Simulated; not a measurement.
# Bi4Co4O12, PBE +U: a self-consistent calculation at fixed positions

Program: an electronic-structure code (development build), plane waves with its own PAW datasets. The cell is a known structure type with other elements put in, at an estimated volume. It was generated, and needn't be a real material. It carries a charge of +1 e.

## Input

Lengths are in Å, energies in eV and positions fractional. Keys for the starting density, mixing and convergence are left out.

```yaml
crystal:
  lattice:
    - [5.55885415, 0.0, 0.0]
    - [-5.55885415, 9.62824409, 0.0]
    - [-2.77942707, 1.60470768, 4.61356942]
  atoms:
    - { symbol: Bi, position: [0.0, 0.0, 0.0] }
    - { symbol: Bi, position: [0.0, 0.5, 0.0] }
    - { symbol: Bi, position: [0.5, 0.25, 0.5] }
    - { symbol: Bi, position: [0.5, 0.75, 0.5] }
    - { symbol: Co, position: [0.22153, 0.389235, 0.66459] }
    - { symbol: Co, position: [0.22153, 0.889235, 0.66459] }
    - { symbol: Co, position: [0.72153, 0.139235, 0.16459] }
    - { symbol: Co, position: [0.72153, 0.639235, 0.16459] }
    - { symbol: O, position: [0.40139, 0.032005, 0.85957] }
    - { symbol: O, position: [0.40139, 0.532005, 0.85957] }
    - { symbol: O, position: [0.93599, 0.238905, 0.85957] }
    - { symbol: O, position: [0.93599, 0.738905, 0.85957] }
    - { symbol: O, position: [0.52219, 0.299305, 0.85957] }
    - { symbol: O, position: [0.52219, 0.799305, 0.85957] }
    - { symbol: O, position: [0.43599, 0.049305, 0.35957] }
    - { symbol: O, position: [0.43599, 0.549305, 0.35957] }
    - { symbol: O, position: [0.02219, 0.282005, 0.35957] }
    - { symbol: O, position: [0.02219, 0.782005, 0.35957] }
    - { symbol: O, position: [0.90139, 0.488905, 0.35957] }
    - { symbol: O, position: [0.90139, 0.988905, 0.35957] }
kpoints:
  mp_grid: { grid: [4, 2, 4], shift: [0.0, 0.5, 0.5] }
magnetization:
  spin_polarized: true
scf:
  occupations: { method: fermi_dirac }
hamiltonian:
  pseudopotentials: { kind: paw }
  xc: pbe
  hubbard:
    projectors: all-electron-ortho-atomic
    sites: [{ species: Co, l: d, u_eff: 4.97 }]
total_charge: 1
basis:
  ecutwfc: 420
```

## Result

- Free energy: -76892.2339 eV per cell, -3844.6117 eV per atom (its zero depends on the PAW datasets)
- Energy extrapolated to zero smearing: -76892.0947 eV per cell
- Valence electrons: 199
- k-points at the start of the run: 16 (the crystal's symmetry wasn't imposed)
- Spin: collinear
- Total spin moment of the cell: about 7.3 μB

Electrons near each atom are the smooth valence density's integral over a sphere (radii in Å: Bi 1.40, Co 1.39, O 0.95). The spheres may overlap, only waves up to 11 Å⁻¹ are summed, and the values aren't ionic charges. The spin moments are the program's own, from other spheres that don't overlap.

| Atom | Electrons | Spin moment, μB |
|---|---|---|
| Bi 1 | 12.59 | -0.01 |
| Bi 2 | 12.59 | -0.01 |
| Bi 3 | 12.59 | -0.01 |
| Bi 4 | 12.59 | -0.01 |
| Co 5 | 16.88 | 2.15 |
| Co 6 | 16.88 | 2.15 |
| Co 7 | 16.88 | 2.15 |
| Co 8 | 16.88 | 2.15 |
| O 9 | 5.62 | -0.17 |
| O 10 | 5.62 | -0.17 |
| O 11 | 5.62 | -0.17 |
| O 12 | 5.62 | -0.17 |
| O 13 | 5.62 | -0.17 |
| O 14 | 5.62 | -0.17 |
| O 15 | 5.62 | -0.17 |
| O 16 | 5.62 | -0.17 |
| O 17 | 5.62 | -0.17 |
| O 18 | 5.62 | -0.17 |
| O 19 | 5.62 | -0.17 |
| O 20 | 5.62 | -0.17 |

Long-wave Fourier components of the smooth valence density, as the integral over the cell of the density times exp(-iG·r), in electrons:

| h k l | d, Å | Re | Im |
|---|---|---|---|
| 0 2 1 | 3.952 | -24.6 | -32.6 |
| 1 -2 0 | 3.952 | -24.6 | -32.6 |
| 1 0 -1 | 3.952 | -24.6 | 32.6 |
| 0 2 -1 | 2.810 | 56.4 | -19.5 |
| 1 0 1 | 2.810 | 56.4 | 19.5 |
| 1 -2 -2 | 2.810 | 56.4 | -19.5 |
| 1 -4 -1 | 2.779 | 57.5 | 0.00 |
| 1 2 0 | 2.779 | 57.5 | 0.00 |
| 2 -2 -1 | 2.779 | 57.5 | 0.00 |
| 1 2 1 | 2.381 | 16.3 | -13.3 |
| 1 -4 -2 | 2.381 | -16.3 | -13.3 |
| 1 -4 0 | 2.381 | 16.3 | -13.3 |
| 1 2 -1 | 2.381 | -16.3 | -13.3 |
| 2 -2 0 | 2.381 | -16.3 | 13.3 |

This state isn't known to be the ground state.
